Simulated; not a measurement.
# S8Tl4Au2P2, a composed functional: a self-consistent calculation at fixed positions

Program: an electronic-structure code (development build), plane waves with its own PAW datasets. The cell is a slab in vacuum. It was generated, and needn't be a real material.

## Input

Lengths are in Å, energies in eV and positions fractional. Keys for the starting density, mixing and convergence are left out.

```yaml
crystal:
  lattice:
    - [6.698494, 0.0, 0.0]
    - [0.121728, -6.515764, 0.0]
    - [0.0, 0.0, 24.90031626]
  atoms:
    - { symbol: S, position: [0.51354, 0.832372, 0.37820829] }
    - { symbol: S, position: [0.9565, 0.074462, 0.56010788] }
    - { symbol: S, position: [0.523192, 0.094174, 0.57447806] }
    - { symbol: S, position: [0.009929, 0.852947, 0.37648222] }
    - { symbol: Tl, position: [0.243746, 0.378614, 0.34648432] }
    - { symbol: Tl, position: [0.750409, 0.514934, 0.60548101] }
    - { symbol: S, position: [0.28208, 0.29649, 0.48217241] }
    - { symbol: S, position: [0.735014, 0.635357, 0.4799519] }
    - { symbol: Au, position: [0.507502, 0.919599, 0.65863887] }
    - { symbol: Au, position: [0.033004, 0.924194, 0.65474894] }
    - { symbol: P, position: [0.224686, 0.242899, 0.55626568] }
    - { symbol: P, position: [0.72446, 0.652251, 0.37411929] }
    - { symbol: Tl, position: [0.26624, 0.77639, 0.48687724] }
    - { symbol: Tl, position: [0.804563, 0.130854, 0.45158378] }
    - { symbol: S, position: [0.217956, 0.536248, 0.60844196] }
    - { symbol: S, position: [0.729415, 0.433083, 0.34136113] }
kpoints:
  mp_grid: { grid: [3, 3, 1], shift: [0.0, 0.5, 0.0] }
magnetization:
  spin_polarized: false
scf:
  occupations: { method: cold, width: 0.0365 }
  lower_state_search: "off"
hamiltonian:
  pseudopotentials: { kind: paw }
  xc: { exchange: { rpw86: 0.6, pbe: 0.4 }, correlation: lyp }
efield:
  axis: 3
  dipole_correction: true
  amplitude: -0.076
basis:
  ecutwfc: 420
```

## Result

- Free energy: -81101.5464 eV per cell, -5068.8466 eV per atom (its zero depends on the PAW datasets)
- Energy extrapolated to zero smearing: -81101.5480 eV per cell
- Valence electrons: 148
- k-points at the start of the run: 5
- Spin: not polarised

Electrons near each atom are the smooth valence density's integral over a sphere (radii in Å: S 1.32, Tl 1.40, Au 1.40, P 1.39). The spheres may overlap, only waves up to 11 Å⁻¹ are summed, and the values aren't ionic charges.

| Atom | Electrons |
|---|---|
| S 1 | 5.68 |
| S 2 | 5.33 |
| S 3 | 5.27 |
| S 4 | 5.17 |
| Tl 5 | 11.06 |
| Tl 6 | 11.11 |
| S 7 | 5.55 |
| S 8 | 5.07 |
| Au 9 | 17.64 |
| Au 10 | 17.58 |
| P 11 | 5.19 |
| P 12 | 6.17 |
| Tl 13 | 11.15 |
| Tl 14 | 11.15 |
| S 15 | 5.15 |
| S 16 | 5.94 |

Long-wave Fourier components of the smooth valence density, as the integral over the cell of the density times exp(-iG·r), in electrons:

| h k l | d, Å | Re | Im |
|---|---|---|---|
| 0 0 1 | 24.900 | -110 | 16.0 |
| 0 0 2 | 12.450 | 28.3 | -18.4 |
| 0 0 3 | 8.300 | 35.0 | 5.45 |
| 1 0 0 | 6.697 | 1.53 | -0.82 |
| 0 1 0 | 6.516 | 18.1 | 13.2 |
| 1 0 1 | 6.468 | -2.50 | -0.34 |
| 1 0 -1 | 6.468 | -1.47 | 0.41 |
| 0 1 1 | 6.303 | -23.9 | 17.1 |
| 0 1 -1 | 6.303 | 0.78 | -32.0 |
| 0 0 4 | 6.225 | -40.5 | 11.4 |
| 1 0 2 | 5.898 | 2.32 | 0.82 |
| 1 0 -2 | 5.898 | 2.71 | 0.56 |
| 0 1 2 | 5.773 | 9.05 | -27.5 |
| 0 1 -2 | 5.773 | -12.1 | 17.8 |

This state isn't known to be the ground state.
